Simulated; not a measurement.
# AuTb2Si4Al6, PBE: a self-consistent calculation at fixed positions

Program: an electronic-structure code (development build), plane waves with its own PAW datasets. The cell is a known structure type with other elements put in, then strained and with its atoms displaced. It was generated, and needn't be a real material.

## Input

Lengths are in Å, energies in eV and positions fractional. Keys for the starting density, mixing and convergence are left out.

```yaml
crystal:
  lattice:
    - [4.235634, -0.067151, -0.007211]
    - [-2.175972, 3.79697, -0.011029]
    - [-2.166048, 1.22044, 17.497392]
  atoms:
    - { symbol: Au, position: [0.060488, 0.028963, 0.009065] }
    - { symbol: Tb, position: [0.409081, 0.554473, 0.282773] }
    - { symbol: Tb, position: [0.521481, 0.400707, 0.703763] }
    - { symbol: Si, position: [0.028025, 0.796977, 0.393235] }
    - { symbol: Si, position: [0.767267, 0.081951, 0.591449] }
    - { symbol: Si, position: [0.635569, 0.13042, 0.204057] }
    - { symbol: Si, position: [0.200606, 0.734762, 0.804726] }
    - { symbol: Al, position: [0.780468, 0.340831, 0.050456] }
    - { symbol: Al, position: [0.387689, 0.681945, 0.958426] }
    - { symbol: Al, position: [0.051854, 0.012431, 0.149723] }
    - { symbol: Al, position: [0.982686, 0.123563, 0.857131] }
    - { symbol: Al, position: [0.787881, 0.180057, 0.447019] }
    - { symbol: Al, position: [0.099758, 0.772616, 0.562281] }
kpoints:
  mp_grid: { grid: [5, 5, 1], shift: [0.5, 0.0, 0.0] }
magnetization:
  spin_polarized: false
scf:
  occupations: { method: fermi_dirac }
  lower_state_search: "off"
hamiltonian:
  pseudopotentials: { kind: paw }
  xc: pbe
basis:
  ecutwfc: 420
```

## Result

- Free energy: -38797.6657 eV per cell, -2984.4358 eV per atom (its zero depends on the PAW datasets)
- Energy extrapolated to zero smearing: -38796.7995 eV per cell
- Valence electrons: 91
- k-points at the start of the run: 13
- Spin: not polarised

Electrons near each atom are the smooth valence density's integral over a sphere (radii in Å: Au 1.40, Tb 1.40, Si 1.40, Al 1.40). The spheres may overlap, only waves up to 11 Å⁻¹ are summed, and the values aren't ionic charges.

| Atom | Electrons |
|---|---|
| Au 1 | 18.23 |
| Tb 2 | 16.95 |
| Tb 3 | 16.82 |
| Si 4 | 3.23 |
| Si 5 | 3.41 |
| Si 6 | 3.56 |
| Si 7 | 3.31 |
| Al 8 | 2.21 |
| Al 9 | 2.14 |
| Al 10 | 2.28 |
| Al 11 | 2.03 |
| Al 12 | 1.97 |
| Al 13 | 2.02 |

Long-wave Fourier components of the smooth valence density, as its integral over the cell times exp(-iG·r), in electrons:

| h k l | d, Å | Re | Im |
|---|---|---|---|
| 0 0 1 | 17.498 | 9.26 | -1.91 |
| 0 0 2 | 8.749 | -10.1 | -4.50 |
| 0 0 3 | 5.833 | 32.2 | 0.78 |
| 0 0 4 | 4.375 | 27.2 | -1.47 |
| 0 1 0 | 3.754 | -5.51 | -5.10 |
| 1 -1 -1 | 3.731 | -7.70 | -1.26 |
| 0 1 1 | 3.720 | 27.1 | -1.96 |
| 1 -1 0 | 3.703 | 26.4 | -0.86 |
| 1 0 0 | 3.631 | -8.25 | -8.75 |
| 0 1 -1 | 3.624 | 7.47 | -2.01 |
| 1 0 -1 | 3.610 | 23.2 | -3.94 |
| 1 -1 -2 | 3.596 | 6.63 | -0.97 |
| 0 1 2 | 3.533 | 22.8 | -2.25 |
| 1 -1 1 | 3.524 | 25.4 | -1.12 |

This state isn't known to be the ground state.
